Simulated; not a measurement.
# Zn4Se4Zr2Pt6, PBE: a self-consistent calculation at fixed positions

Program: an electronic-structure code (development build), plane waves with its own PAW datasets. The cell is a stack of two films. It was generated, and needn't be a real material.

## Input

Lengths are in Å, energies in eV and positions fractional. Keys for the starting density, mixing and convergence are left out.

```yaml
crystal:
  lattice:
    - [5.81667, 0.010696, -0.070142]
    - [-0.007003, -4.105076, 0.012049]
    - [-0.150697, -0.039537, 12.989253]
  atoms:
    - { symbol: Zn, position: [0.397979, 0.840025, 0.090769] }
    - { symbol: Zn, position: [0.368171, 0.324216, 0.374201] }
    - { symbol: Zn, position: [0.847405, 0.331903, 0.19235] }
    - { symbol: Zn, position: [0.89315, 0.840827, 0.474291] }
    - { symbol: Se, position: [0.769736, 0.836853, 0.102341] }
    - { symbol: Se, position: [0.79595, 0.319035, 0.390121] }
    - { symbol: Se, position: [0.286809, 0.310631, 0.198715] }
    - { symbol: Se, position: [0.264134, 0.866638, 0.465581] }
    - { symbol: Zr, position: [0.497872, 0.225222, 0.706693] }
    - { symbol: Zr, position: [0.047752, 0.189507, 0.916476] }
    - { symbol: Pt, position: [0.003459, 0.214766, 0.725305] }
    - { symbol: Pt, position: [0.529131, 0.234812, 0.941967] }
    - { symbol: Pt, position: [0.761845, 0.735901, 0.612288] }
    - { symbol: Pt, position: [0.235799, 0.738172, 0.81699] }
    - { symbol: Pt, position: [0.293371, 0.751241, 0.629184] }
    - { symbol: Pt, position: [0.771282, 0.674193, 0.815715] }
kpoints:
  mp_grid: { grid: [3, 5, 2], shift: [0.5, 0.0, 0.5] }
magnetization:
  spin_polarized: false
scf:
  occupations: { method: fermi_dirac }
  lower_state_search: "off"
hamiltonian:
  pseudopotentials: { kind: paw }
  xc: pbe
basis:
  ecutwfc: 420
```

## Result

- Free energy: -118660.8793 eV per cell, -7416.3050 eV per atom (its zero depends on the PAW datasets)
- Energy extrapolated to zero smearing: -118660.8018 eV per cell
- Valence electrons: 244
- k-points at the start of the run: 15
- Spin: not polarised

Electrons near each atom are the smooth valence density's integral over a sphere (radii in Å: Zn 1.40, Se 1.40, Zr 1.40, Pt 1.40). The spheres may overlap, only waves up to 11 Å⁻¹ are summed, and the values aren't ionic charges.

| Atom | Electrons |
|---|---|
| Zn 1 | 11.47 |
| Zn 2 | 11.48 |
| Zn 3 | 11.32 |
| Zn 4 | 12.61 |
| Se 5 | 15.27 |
| Se 6 | 15.18 |
| Se 7 | 15.15 |
| Se 8 | 15.70 |
| Zr 9 | 10.19 |
| Zr 10 | 10.13 |
| Pt 11 | 17.19 |
| Pt 12 | 16.85 |
| Pt 13 | 17.38 |
| Pt 14 | 17.26 |
| Pt 15 | 17.53 |
| Pt 16 | 17.09 |

Long-wave Fourier components of the smooth valence density, as its integral over the cell times exp(-iG·r), in electrons:

| h k l | d, Å | Re | Im |
|---|---|---|---|
| 0 0 1 | 12.986 | -6.38 | 31.3 |
| 0 0 2 | 6.493 | -11.7 | -3.82 |
| 1 0 0 | 5.815 | 0.12 | 0.96 |
| 1 0 -1 | 5.355 | -15.3 | -2.98 |
| 1 0 1 | 5.261 | -9.78 | 13.7 |
| 1 0 -2 | 4.384 | -16.2 | 0.41 |
| 0 0 3 | 4.329 | -21.5 | -25.9 |
| 1 0 2 | 4.282 | -8.04 | 10.9 |
| 0 1 0 | 4.105 | 6.51 | 7.11 |
| 0 1 1 | 3.921 | -29.8 | -12.3 |
| 0 1 -1 | 3.908 | 31.7 | -21.5 |
| 1 0 -3 | 3.512 | -27.0 | 10.4 |
| 0 1 2 | 3.479 | 55.6 | 13.8 |
| 0 1 -2 | 3.461 | -6.65 | 35.9 |

This state isn't known to be the ground state.
